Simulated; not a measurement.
# Lu2Rh4, a composed functional: a self-consistent calculation at fixed positions

Program: an electronic-structure code (development build), plane waves with its own PAW datasets. The cell is a known structure type with other elements put in, at an estimated volume. It was generated, and needn't be a real material.

## Input

Lengths are in Å, energies in eV and positions fractional. Keys for the starting density, mixing and convergence are left out.

```yaml
crystal:
  lattice:
    - [0.0, 3.64407488, 3.64407488]
    - [3.64407488, 0.0, 3.64407488]
    - [3.64407488, 3.64407488, 0.0]
  atoms:
    - { symbol: Lu, position: [0.0, 0.0, 0.0] }
    - { symbol: Lu, position: [0.25, 0.25, 0.25] }
    - { symbol: Rh, position: [0.625, 0.625, 0.625] }
    - { symbol: Rh, position: [0.125, 0.625, 0.625] }
    - { symbol: Rh, position: [0.625, 0.625, 0.125] }
    - { symbol: Rh, position: [0.625, 0.125, 0.625] }
kpoints:
  mp_grid: { grid: [4, 4, 4], shift: [0.0, 0.0, 0.0] }
magnetization:
  spin_polarized: false
scf:
  occupations: { method: fermi_dirac }
  lower_state_search: "off"
hamiltonian:
  pseudopotentials: { kind: paw }
  xc: { exchange: { pbe: 0.14, slater: 0.86 }, correlation: vwn5 }
basis:
  ecutwfc: 420
```

## Result

- Free energy: -54296.4514 eV per cell, -9049.4086 eV per atom (its zero depends on the PAW datasets)
- Energy extrapolated to zero smearing: -54296.3797 eV per cell
- Valence electrons: 118
- k-points at the start of the run: 8
- Spin: not polarised

Electrons near each atom are the smooth valence density's integral over a sphere (radii in Å: Lu 1.40, Rh 1.40). The spheres may overlap, only waves up to 11 Å⁻¹ are summed, and the values aren't ionic charges.

| Atom | Electrons |
|---|---|
| Lu 1 | 23.07 |
| Lu 2 | 23.07 |
| Rh 3 | 16.61 |
| Rh 4 | 16.61 |
| Rh 5 | 16.61 |
| Rh 6 | 16.61 |

Long-wave Fourier components of the smooth valence density, as the integral over the cell of the density times exp(-iG·r), in electrons:

| h k l | d, Å | Re | Im |
|---|---|---|---|
| 0 1 0 | 4.208 | 1.37 | -1.37 |
| 1 0 0 | 4.208 | 1.37 | -1.37 |
| 0 0 1 | 4.208 | 1.37 | -1.37 |
| 1 1 1 | 4.208 | 1.37 | 1.37 |
| 1 -1 0 | 2.577 | 31.0 | 0.00 |
| 0 1 -1 | 2.577 | 31.0 | 0.00 |
| 1 0 -1 | 2.577 | 31.0 | 0.00 |
| 1 2 1 | 2.577 | 31.0 | 0.00 |
| 2 1 1 | 2.577 | 31.0 | 0.00 |
| 1 1 2 | 2.577 | 31.0 | 0.00 |
| 1 -1 1 | 2.197 | 24.5 | -24.5 |
| 1 -1 -1 | 2.197 | 24.5 | 24.5 |
| 0 2 1 | 2.197 | 24.5 | 24.5 |
| 2 0 1 | 2.197 | 24.5 | 24.5 |

This state isn't known to be the ground state.
